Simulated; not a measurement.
# TmLaMn2P2F2, PBE: a self-consistent calculation at fixed positions

Program: an electronic-structure code (development build), plane waves with its own PAW datasets. The cell is a crystal's, with a point defect. It was generated, and needn't be a real material.

## Input

Lengths are in Å, energies in eV and positions fractional. Keys for the starting density, mixing and convergence are left out.

```yaml
crystal:
  lattice:
    - [3.777176, 0.000651, -0.041903]
    - [0.000651, 3.816848, 0.034702]
    - [-0.093086, 0.077087, 8.392214]
  atoms:
    - { symbol: Tm, position: [0.540319, 0.96421, 0.172315] }
    - { symbol: La, position: [0.982083, 0.481002, 0.828273] }
    - { symbol: Mn, position: [0.980626, 0.006459, 0.489277] }
    - { symbol: Mn, position: [0.478591, 0.515255, 0.502329] }
    - { symbol: P, position: [0.055681, 0.488705, 0.322762] }
    - { symbol: P, position: [0.391285, 0.988679, 0.650863] }
    - { symbol: F, position: [0.051751, 0.918728, 0.01125] }
    - { symbol: F, position: [0.514263, 0.480712, 0.976447] }
kpoints:
  mp_grid: { grid: [5, 5, 2], shift: [0.5, 0.0, 0.5] }
magnetization:
  spin_polarized: false
scf:
  occupations: { method: fermi_dirac }
  lower_state_search: "off"
hamiltonian:
  pseudopotentials: { kind: paw }
  xc: pbe
basis:
  ecutwfc: 420
```

## Result

- Free energy: -30095.5334 eV per cell, -3761.9417 eV per atom (its zero depends on the PAW datasets)
- Energy extrapolated to zero smearing: -30095.2591 eV per cell
- Valence electrons: 88
- k-points at the start of the run: 25
- Spin: not polarised

Electrons near each atom are the smooth valence density's integral over a sphere (radii in Å: Tm 1.40, La 1.40, Mn 1.40, P 1.39, F 0.96). The spheres may overlap, only waves up to 11 Å⁻¹ are summed, and the values aren't ionic charges.

| Atom | Electrons |
|---|---|
| Tm 1 | 20.94 |
| La 2 | 8.39 |
| Mn 3 | 15.08 |
| Mn 4 | 15.00 |
| P 5 | 4.91 |
| P 6 | 5.24 |
| F 7 | 6.77 |
| F 8 | 6.79 |

Long-wave Fourier components of the smooth valence density, as its integral over the cell times exp(-iG·r), in electrons:

| h k l | d, Å | Re | Im |
|---|---|---|---|
| 0 0 1 | 8.390 | -5.02 | -11.3 |
| 0 0 2 | 4.195 | 19.6 | -8.35 |
| 0 1 0 | 3.816 | 11.0 | 6.19 |
| 1 0 0 | 3.776 | -11.4 | 0.82 |
| 0 1 1 | 3.498 | 8.31 | -14.2 |
| 1 0 -1 | 3.473 | -9.21 | -11.0 |
| 0 1 -1 | 3.450 | 0.55 | 20.2 |
| 1 0 1 | 3.415 | -1.79 | 15.5 |
| 0 1 2 | 2.849 | -2.36 | -17.8 |
| 1 0 -2 | 2.838 | 3.92 | -20.1 |
| 0 1 -2 | 2.798 | -10.4 | 19.2 |
| 0 0 3 | 2.796 | -25.4 | 1.67 |
| 1 0 2 | 2.776 | 7.40 | 13.4 |
| 1 1 0 | 2.685 | 9.18 | 1.32 |

This state isn't known to be the ground state.
